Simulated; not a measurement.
# KPtGe3, a composed functional: a self-consistent calculation at fixed positions

Program: an electronic-structure code (development build), plane waves with its own PAW datasets. The cell is a known structure type with other elements put in, at an estimated volume. It was generated, and needn't be a real material.

## Input

Lengths are in Å, energies in eV and positions fractional. Keys for the starting density, mixing and convergence are left out.

```yaml
crystal:
  lattice:
    - [0.0, 4.545263, 0.0]
    - [4.545263, 0.0, 0.0]
    - [2.272632, 2.272632, -5.096489]
  atoms:
    - { symbol: K, position: [0.0, 0.0, 0.0] }
    - { symbol: Pt, position: [0.6479, 0.6479, 0.7042] }
    - { symbol: Ge, position: [0.4004, 0.4004, 0.1992] }
    - { symbol: Ge, position: [0.7537, 0.2537, 0.4926] }
    - { symbol: Ge, position: [0.2537, 0.7537, 0.4926] }
kpoints:
  mp_grid: { grid: [4, 4, 4], shift: [0.0, 0.0, 0.0] }
magnetization:
  spin_polarized: false
scf:
  occupations: { method: fermi_dirac }
  lower_state_search: "off"
hamiltonian:
  pseudopotentials: { kind: paw }
  xc: { exchange: r2scan, correlation: pbesol }
basis:
  ecutwfc: 500
```

## Result

- Free energy: -27022.4262 eV per cell, -5404.4852 eV per atom (its zero depends on the PAW datasets)
- Energy extrapolated to zero smearing: -27022.4021 eV per cell
- Valence electrons: 69
- k-points at the start of the run: 13
- Spin: not polarised

Electrons near each atom are the smooth valence density's integral over a sphere (radii in Å: K 1.40, Pt 1.40, Ge 1.40). The spheres may overlap, only waves up to 11 Å⁻¹ are summed, and the values aren't ionic charges.

| Atom | Electrons |
|---|---|
| K 1 | 7.81 |
| Pt 2 | 17.18 |
| Ge 3 | 12.97 |
| Ge 4 | 12.99 |
| Ge 5 | 12.99 |

Long-wave Fourier components of the smooth valence density, as its integral over the cell times exp(-iG·r), in electrons:

| h k l | d, Å | Re | Im |
|---|---|---|---|
| 0 0 1 | 5.096 | -17.4 | 1.83 |
| 0 1 0 | 4.151 | -11.0 | 4.41 |
| 1 0 1 | 4.151 | -11.0 | -4.41 |
| 0 1 1 | 4.151 | -11.0 | -4.41 |
| 1 0 0 | 4.151 | -11.0 | 4.41 |
| 1 1 1 | 3.214 | 6.79 | 0.00 |
| 1 -1 0 | 3.214 | 6.79 | 0.00 |
| 0 1 -1 | 2.721 | 16.6 | -5.31 |
| 0 1 2 | 2.721 | 16.6 | 5.31 |
| 1 0 2 | 2.721 | 16.6 | 5.31 |
| 1 0 -1 | 2.721 | 16.6 | -5.31 |
| 1 1 0 | 2.719 | 22.7 | -1.64 |
| 1 -1 1 | 2.719 | 22.7 | 1.64 |
| 1 1 2 | 2.719 | 22.7 | 1.64 |

This state isn't known to be the ground state.
